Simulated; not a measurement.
# CdMgC2Al6, r2SCAN0: a self-consistent calculation at fixed positions

Program: an electronic-structure code (development build), plane waves with its own PAW datasets. The cell is a known structure type with other elements put in, at an estimated volume. It was generated, and needn't be a real material.

## Input

Lengths are in Å, energies in eV and positions fractional. Keys for the starting density, mixing and convergence are left out.

```yaml
crystal:
  lattice:
    - [2.761858, 4.783675, 0.0]
    - [-2.761858, 4.783675, 0.0]
    - [0.0, -3.189117, 6.028645]
  atoms:
    - { symbol: Cd, position: [0.0, 0.0, 0.0] }
    - { symbol: Mg, position: [0.5, 0.5, 0.5] }
    - { symbol: C, position: [0.2435, 0.2435, 0.7305] }
    - { symbol: C, position: [0.7565, 0.7565, 0.2695] }
    - { symbol: Al, position: [0.7618, 0.7662, 0.8367] }
    - { symbol: Al, position: [0.3087, 0.7618, 0.8367] }
    - { symbol: Al, position: [0.7662, 0.3087, 0.8367] }
    - { symbol: Al, position: [0.2382, 0.2338, 0.1633] }
    - { symbol: Al, position: [0.6913, 0.2382, 0.1633] }
    - { symbol: Al, position: [0.2338, 0.6913, 0.1633] }
kpoints:
  mp_grid: { grid: [2, 2, 2], shift: [0, 0, 0] }
magnetization:
  spin_polarized: false
scf:
  occupations: { method: fermi_dirac }
hamiltonian:
  pseudopotentials: { kind: paw }
  xc: r2scan0
total_charge: -1
basis:
  ecutwfc: 500
```

## Result

The hybrid ran on the mesh above. Its free energy and density were then corrected to a 4×4×3 mesh, by adding the change that an r2SCAN run showed between the two meshes.

- Free energy: -13898.7931 eV per cell, -1389.8793 eV per atom (its zero depends on the PAW datasets)
- Valence electrons: 57
- k-points at the start of the run: 4
- Spin: not polarised

Electrons near each atom are the smooth valence density's integral over a sphere (radii in Å: Cd 1.40, Mg 1.40, C 1.06, Al 1.40). The spheres may overlap, only waves up to 11 Å⁻¹ are summed, and the values aren't ionic charges.

| Atom | Electrons |
|---|---|
| Cd 1 | 20.99 |
| Mg 2 | 9.48 |
| C 3 | 3.14 |
| C 4 | 3.14 |
| Al 5 | 3.08 |
| Al 6 | 3.08 |
| Al 7 | 3.08 |
| Al 8 | 3.08 |
| Al 9 | 3.08 |
| Al 10 | 3.08 |

Long-wave Fourier components of the smooth valence density, as its integral over the cell times exp(-iG·r), in electrons:

| h k l | d, Å | Re | Im |
|---|---|---|---|
| 0 0 1 | 6.029 | 14.3 | 0.00 |
| 1 1 -1 | 4.625 | 7.92 | 0.00 |
| 0 1 0 | 4.625 | 7.93 | 0.00 |
| 1 0 0 | 4.625 | 7.93 | 0.00 |
| 0 1 -1 | 4.229 | 20.1 | 0.00 |
| 1 0 -1 | 4.229 | 20.1 | 0.00 |
| 1 1 0 | 4.229 | 20.2 | 0.00 |
| 1 1 -2 | 3.286 | 25.1 | 0.00 |
| 0 1 1 | 3.286 | 25.1 | 0.00 |
| 1 0 1 | 3.286 | 25.1 | 0.00 |
| 0 0 2 | 3.014 | 14.9 | 0.00 |
| 0 1 -2 | 2.885 | 8.10 | 0.00 |
| 1 0 -2 | 2.885 | 8.10 | 0.00 |
| 1 1 1 | 2.885 | 8.09 | 0.00 |

This state isn't known to be the ground state.
